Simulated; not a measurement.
# P8Co4, r2SCAN: a self-consistent calculation at fixed positions

Program: an electronic-structure code (development build), plane waves with its own PAW datasets. The cell matches entry 1536136 of the Crystallography Open Database, at 0.992 times its volume per atom.

## Input

Lengths are in Å, energies in eV and positions fractional. Keys for the starting density, mixing and convergence are left out.

```yaml
crystal:
  lattice:
    - [5.53684412, 0.0, 0.0]
    - [0.0, 5.53484922, 0.0]
    - [-2.34081531, 0.0, 5.08695434]
  atoms:
    - { symbol: P, position: [0.3383, 0.37213, 0.18196] }
    - { symbol: P, position: [0.6617, 0.87213, 0.31804] }
    - { symbol: P, position: [0.6617, 0.62787, 0.81804] }
    - { symbol: P, position: [0.3383, 0.12787, 0.68196] }
    - { symbol: Co, position: [0.27079, 0.00124, 0.28585] }
    - { symbol: Co, position: [0.72921, 0.50124, 0.21415] }
    - { symbol: Co, position: [0.72921, 0.99876, 0.71415] }
    - { symbol: Co, position: [0.27079, 0.49876, 0.78585] }
    - { symbol: P, position: [0.15899, 0.62666, 0.36478] }
    - { symbol: P, position: [0.84101, 0.12666, 0.13522] }
    - { symbol: P, position: [0.84101, 0.37334, 0.63522] }
    - { symbol: P, position: [0.15899, 0.87334, 0.86478] }
kpoints:
  mp_grid: { grid: [4, 3, 4], shift: [0.0, 0.5, 0.5] }
magnetization:
  spin_polarized: false
scf:
  occupations: { method: fermi_dirac, width: 0.0481 }
  lower_state_search: "off"
hamiltonian:
  pseudopotentials: { kind: paw }
  xc: r2scan
basis:
  ecutwfc: 500
```

## Result

- Free energy: -26605.7509 eV per cell, -2217.1459 eV per atom (its zero depends on the PAW datasets)
- Energy extrapolated to zero smearing: -26605.7509 eV per cell
- Valence electrons: 108
- k-points at the start of the run: 16
- Spin: not polarised

Electrons near each atom are the smooth valence density's integral over a sphere (radii in Å: P 1.39, Co 1.39). The spheres may overlap, only waves up to 11 Å⁻¹ are summed, and the values aren't ionic charges.

| Atom | Electrons |
|---|---|
| P 1 | 5.01 |
| P 2 | 5.01 |
| P 3 | 5.01 |
| P 4 | 5.01 |
| Co 5 | 17.66 |
| Co 6 | 17.66 |
| Co 7 | 17.66 |
| Co 8 | 17.66 |
| P 9 | 4.86 |
| P 10 | 4.86 |
| P 11 | 4.86 |
| P 12 | 4.86 |

Long-wave Fourier components of the smooth valence density, as its integral over the cell times exp(-iG·r), in electrons:

| h k l | d, Å | Re | Im |
|---|---|---|---|
| 1 0 0 | 5.030 | -7.68 | 0.00 |
| 0 1 1 | 3.745 | -10.7 | 0.00 |
| 0 1 -1 | 3.745 | -10.7 | 0.00 |
| 1 1 0 | 3.722 | -0.52 | 0.00 |
| 1 -1 0 | 3.722 | 0.52 | 0.00 |
| 1 1 -1 | 3.577 | 49.1 | 0.00 |
| 1 -1 -1 | 3.577 | 49.1 | 0.00 |
| 1 0 -2 | 2.787 | -14.8 | 0.00 |
| 0 2 0 | 2.767 | 48.1 | 0.00 |
| 1 1 1 | 2.640 | -37.1 | 0.00 |
| 1 -1 1 | 2.640 | -37.1 | 0.00 |
| 0 0 2 | 2.543 | -45.1 | 0.00 |
| 2 0 0 | 2.515 | -48.1 | 0.00 |
| 1 1 -2 | 2.489 | 2.05 | 0.00 |

This state isn't known to be the ground state.
